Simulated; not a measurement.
# RuPd, PBE0: a self-consistent calculation at fixed positions

Program: an electronic-structure code (development build), plane waves with its own PAW datasets. The cell is a known structure type with other elements put in, at an estimated volume. It was generated, and needn't be a real material.

## Input

Lengths are in Å, energies in eV and positions fractional. Keys for the starting density, mixing and convergence are left out.

```yaml
crystal:
  lattice:
    - [0.0, 2.475959, 2.475959]
    - [2.475959, 0.0, 2.475959]
    - [2.475959, 2.475959, 0.0]
  atoms:
    - { symbol: Ru, position: [0.0, 0.0, 0.0] }
    - { symbol: Pd, position: [0.5, 0.5, 0.5] }
kpoints:
  mp_grid: { grid: [4, 4, 4], shift: [0, 0, 0] }
magnetization:
  spin_polarized: false
scf:
  occupations: { method: gaussian, width: 0.0199 }
hamiltonian:
  pseudopotentials: { kind: paw }
  xc: pbe0
basis:
  ecutwfc: 420
```

## Result

The hybrid ran on the mesh above. Its free energy and density were then corrected to a 6×6×6 mesh, by adding the change that a PBE run showed between the two meshes.

- Free energy: -12851.4043 eV per cell, -6425.7021 eV per atom (its zero depends on the PAW datasets)
- Valence electrons: 34
- k-points at the start of the run: 8
- Spin: not polarised

Electrons near each atom are the smooth valence density's integral over a sphere (radii in Å: Ru 1.40, Pd 1.40). The spheres may overlap, only waves up to 11 Å⁻¹ are summed, and the values aren't ionic charges.

| Atom | Electrons |
|---|---|
| Ru 1 | 15.34 |
| Pd 2 | 17.74 |

Long-wave Fourier components of the smooth valence density, as its integral over the cell times exp(-iG·r), in electrons:

| h k l | d, Å | Re | Im |
|---|---|---|---|
| 0 0 1 | 2.859 | -1.93 | 0.00 |
| 0 1 0 | 2.859 | -1.93 | 0.00 |
| 1 0 0 | 2.859 | -1.93 | 0.00 |
| 1 1 1 | 2.859 | -1.93 | 0.00 |
| 0 1 1 | 2.476 | 17.5 | 0.00 |
| 1 0 1 | 2.476 | 17.5 | 0.00 |
| 1 1 0 | 2.476 | 17.5 | 0.00 |
| 0 1 -1 | 1.751 | 10.4 | 0.00 |
| 1 0 -1 | 1.751 | 10.4 | 0.00 |
| 1 1 2 | 1.751 | 10.4 | 0.00 |
| 1 -1 0 | 1.751 | 10.4 | 0.00 |
| 1 2 1 | 1.751 | 10.4 | 0.00 |
| 2 1 1 | 1.751 | 10.4 | 0.00 |
| 0 1 2 | 1.493 | -1.09 | 0.00 |

This state isn't known to be the ground state.
